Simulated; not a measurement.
# Bi2Cd2H2Se4, r2SCAN: a self-consistent calculation at fixed positions

Program: an electronic-structure code (development build), plane waves with its own PAW datasets. The cell is a known structure type with other elements put in, then strained and with its atoms displaced. It was generated, and needn't be a real material.

## Input

Lengths are in Å, energies in eV and positions fractional. Keys for the starting density, mixing and convergence are left out.

```yaml
crystal:
  lattice:
    - [-0.002171, 3.719993, 0.00699]
    - [6.067637, -1.863534, -0.001405]
    - [0.135942, -0.017075, -9.035212]
  atoms:
    - { symbol: Bi, position: [0.265024, 0.604036, 0.287419] }
    - { symbol: Bi, position: [0.761289, 0.427804, 0.655873] }
    - { symbol: Cd, position: [0.982224, 0.987579, 0.502782] }
    - { symbol: Cd, position: [0.987114, 0.977002, 0.996726] }
    - { symbol: H, position: [0.385654, 0.705172, 0.959923] }
    - { symbol: H, position: [0.761734, 0.304881, 0.081456] }
    - { symbol: Se, position: [0.010457, 0.839457, 0.247159] }
    - { symbol: Se, position: [0.091461, 0.2041, 0.747558] }
    - { symbol: Se, position: [0.380742, 0.705369, 0.580043] }
    - { symbol: Se, position: [0.653866, 0.259987, 0.447008] }
kpoints:
  mp_grid: { grid: [5, 3, 2], shift: [0.5, 0.5, 0.0] }
magnetization:
  spin_polarized: false
scf:
  occupations: { method: fermi_dirac, width: 0.1017 }
  lower_state_search: "off"
hamiltonian:
  pseudopotentials: { kind: paw }
  xc: r2scan
basis:
  ecutwfc: 500
```

## Result

- Free energy: -63290.8548 eV per cell, -6329.0855 eV per atom (its zero depends on the PAW datasets)
- Energy extrapolated to zero smearing: -63290.8506 eV per cell
- Valence electrons: 136
- k-points at the start of the run: 16
- Spin: not polarised

Electrons near each atom are the smooth valence density's integral over a sphere (radii in Å: Bi 1.40, Cd 1.40, H 0.66, Se 1.40). The spheres may overlap, only waves up to 11 Å⁻¹ are summed, and the values aren't ionic charges.

| Atom | Electrons |
|---|---|
| Bi 1 | 13.34 |
| Bi 2 | 13.59 |
| Cd 3 | 19.13 |
| Cd 4 | 18.61 |
| H 5 | 0.55 |
| H 6 | 0.54 |
| Se 7 | 16.08 |
| Se 8 | 15.57 |
| Se 9 | 15.45 |
| Se 10 | 15.74 |

Long-wave Fourier components of the smooth valence density, as its integral over the cell times exp(-iG·r), in electrons:

| h k l | d, Å | Re | Im |
|---|---|---|---|
| 0 0 1 | 9.035 | -36.6 | 0.96 |
| 0 1 0 | 6.066 | 20.6 | 3.81 |
| 0 1 1 | 5.071 | 35.5 | 0.25 |
| 0 1 -1 | 5.002 | -12.7 | 8.06 |
| 0 0 2 | 4.518 | 11.4 | -9.30 |
| 0 1 2 | 3.649 | 36.8 | 4.89 |
| 0 1 -2 | 3.598 | 16.9 | -8.35 |
| 1 -1 0 | 3.558 | 19.0 | 0.47 |
| 1 0 0 | 3.555 | 35.1 | -2.42 |
| 1 -1 -1 | 3.319 | 27.6 | -6.39 |
| 1 0 1 | 3.309 | 10.4 | -7.12 |
| 1 0 -1 | 3.308 | 15.7 | -2.93 |
| 1 -1 1 | 3.301 | 3.56 | 4.43 |
| 0 2 0 | 3.033 | -2.15 | 4.18 |

This state isn't known to be the ground state.
